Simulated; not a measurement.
# PaNa3F8, PBE: a self-consistent calculation at fixed positions

Program: an electronic-structure code (development build), plane waves with its own PAW datasets. The cell is strained, with displaced atoms. It was generated, and needn't be a real material.

## Input

Lengths are in Å, energies in eV and positions fractional. Keys for the starting density, mixing and convergence are left out.

```yaml
crystal:
  lattice:
    - [0.010711, 5.41107, -0.048]
    - [5.445293, 0.010711, -0.043551]
    - [2.771414, 2.758738, -5.509167]
  atoms:
    - { symbol: Pa, position: [0.001263, 0.992445, 0.004062] }
    - { symbol: Na, position: [0.236091, 0.748786, 0.504599] }
    - { symbol: Na, position: [0.757704, 0.247757, 0.487201] }
    - { symbol: Na, position: [0.481535, 0.500454, 0.004038] }
    - { symbol: F, position: [0.351213, 0.358618, 0.762991] }
    - { symbol: F, position: [0.35404, 0.889705, 0.759359] }
    - { symbol: F, position: [0.885321, 0.876228, 0.768108] }
    - { symbol: F, position: [0.891639, 0.355128, 0.750092] }
    - { symbol: F, position: [0.655595, 0.110831, 0.234197] }
    - { symbol: F, position: [0.664022, 0.659163, 0.223556] }
    - { symbol: F, position: [0.107597, 0.652376, 0.244801] }
    - { symbol: F, position: [0.10524, 0.128082, 0.228972] }
kpoints:
  mp_grid: { grid: [4, 4, 4], shift: [0.5, 0.5, 0.5] }
magnetization:
  spin_polarized: false
scf:
  occupations: { method: fermi_dirac }
  lower_state_search: "off"
hamiltonian:
  pseudopotentials: { kind: paw }
  xc: pbe
basis:
  ecutwfc: 420
```

## Result

- Free energy: -24591.6806 eV per cell, -2049.3067 eV per atom (its zero depends on the PAW datasets)
- Energy extrapolated to zero smearing: -24591.6806 eV per cell
- Valence electrons: 96
- k-points at the start of the run: 32
- Spin: not polarised

Electrons near each atom are the smooth valence density's integral over a sphere (radii in Å: Pa 1.40, Na 1.40, F 0.96). The spheres may overlap, only waves up to 11 Å⁻¹ are summed, and the values aren't ionic charges.

| Atom | Electrons |
|---|---|
| Pa 1 | 9.90 |
| Na 2 | 8.34 |
| Na 3 | 8.35 |
| Na 4 | 8.31 |
| F 5 | 6.72 |
| F 6 | 6.73 |
| F 7 | 6.73 |
| F 8 | 6.72 |
| F 9 | 6.74 |
| F 10 | 6.76 |
| F 11 | 6.75 |
| F 12 | 6.75 |

Long-wave Fourier components of the smooth valence density, as its integral over the cell times exp(-iG·r), in electrons:

| h k l | d, Å | Re | Im |
|---|---|---|---|
| 0 0 1 | 5.462 | 5.53 | -0.61 |
| 0 1 1 | 4.904 | 3.88 | 0.01 |
| 1 0 1 | 4.883 | 5.07 | -1.55 |
| 0 1 0 | 4.842 | 4.28 | 0.83 |
| 1 0 0 | 4.815 | 6.90 | -0.03 |
| 1 1 1 | 3.845 | -0.08 | 0.14 |
| 1 -1 0 | 3.831 | -0.05 | 1.03 |
| 1 1 2 | 3.180 | 24.0 | 1.33 |
| 1 -1 1 | 3.138 | 27.8 | 0.73 |
| 1 -1 -1 | 3.134 | 26.3 | 0.74 |
| 1 1 0 | 3.110 | 23.6 | 1.77 |
| 0 1 2 | 3.049 | -4.08 | 0.34 |
| 1 0 2 | 3.046 | -5.36 | -1.18 |
| 0 1 -1 | 3.005 | -3.49 | 1.16 |

This state isn't known to be the ground state.
